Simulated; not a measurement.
# Ga4CaBaO8, r2SCAN: a self-consistent calculation at fixed positions

Program: an electronic-structure code (development build), plane waves with its own PAW datasets. The cell is strained, with displaced atoms. It was generated, and needn't be a real material.

## Input

Lengths are in Å, energies in eV and positions fractional. Keys for the starting density, mixing and convergence are left out.

```yaml
crystal:
  lattice:
    - [0.006021, 0.004, 5.262501]
    - [4.221438, -4.724938, 2.632497]
    - [4.195639, 4.707212, -2.622868]
  atoms:
    - { symbol: Ga, position: [0.596239, 0.123112, 0.443556] }
    - { symbol: Ga, position: [0.331985, 0.871978, 0.552092] }
    - { symbol: Ga, position: [0.631001, 0.489583, 0.864274] }
    - { symbol: Ga, position: [0.348127, 0.430602, 0.137524] }
    - { symbol: Ca, position: [0.951657, 0.517736, 0.52699] }
    - { symbol: Ba, position: [0.988526, 0.013371, 0.015085] }
    - { symbol: O, position: [0.29889, 0.105182, 0.433062] }
    - { symbol: O, position: [0.967719, 0.875984, 0.544232] }
    - { symbol: O, position: [0.296896, 0.521556, 0.896423] }
    - { symbol: O, position: [0.960354, 0.474779, 0.114463] }
    - { symbol: O, position: [0.391692, 0.647644, 0.340828] }
    - { symbol: O, position: [0.768147, 0.314804, 0.642056] }
    - { symbol: O, position: [0.593731, 0.182693, 0.189971] }
    - { symbol: O, position: [0.617127, 0.80527, 0.83609] }
kpoints:
  mp_grid: { grid: [4, 3, 3], shift: [0.0, 0.0, 0.0] }
magnetization:
  spin_polarized: false
scf:
  occupations: { method: methfessel_paxton, width: 0.0303 }
  lower_state_search: "off"
hamiltonian:
  pseudopotentials: { kind: paw }
  xc: r2scan
basis:
  ecutwfc: 500
```

## Result

- Free energy: -27505.9811 eV per cell, -1964.7129 eV per atom (its zero depends on the PAW datasets)
- Energy extrapolated to zero smearing: -27505.9811 eV per cell
- Valence electrons: 120
- k-points at the start of the run: 19
- Spin: not polarised

Electrons near each atom are the smooth valence density's integral over a sphere (radii in Å: Ga 1.40, Ca 1.40, Ba 1.40, O 0.95). The spheres may overlap, only waves up to 11 Å⁻¹ are summed, and the values aren't ionic charges.

| Atom | Electrons |
|---|---|
| Ga 1 | 13.82 |
| Ga 2 | 12.90 |
| Ga 3 | 12.90 |
| Ga 4 | 13.87 |
| Ca 5 | 8.33 |
| Ba 6 | 7.35 |
| O 7 | 5.92 |
| O 8 | 5.69 |
| O 9 | 5.81 |
| O 10 | 5.70 |
| O 11 | 5.78 |
| O 12 | 5.74 |
| O 13 | 5.84 |
| O 14 | 5.61 |

Long-wave Fourier components of the smooth valence density, as the integral over the cell of the density times exp(-iG·r), in electrons:

| h k l | d, Å | Re | Im |
|---|---|---|---|
| 0 1 0 | 6.294 | -10.7 | -5.06 |
| 0 0 1 | 6.268 | -10.9 | -1.57 |
| 0 1 -1 | 4.718 | -12.4 | -1.63 |
| 1 0 0 | 4.599 | -19.2 | -0.66 |
| 1 1 -1 | 4.593 | -12.4 | 1.14 |
| 1 1 0 | 4.467 | 11.1 | 4.85 |
| 1 0 -1 | 4.457 | 14.0 | -0.90 |
| 0 1 1 | 4.208 | -37.8 | -6.31 |
| 1 -1 0 | 3.246 | -11.1 | -5.85 |
| 1 2 -1 | 3.245 | -12.8 | -1.40 |
| 1 0 1 | 3.242 | -12.1 | 5.84 |
| 1 1 -2 | 3.235 | -9.50 | -2.11 |
| 0 2 0 | 3.147 | 23.0 | 5.04 |
| 0 0 2 | 3.134 | 21.0 | -0.73 |

This state isn't known to be the ground state.
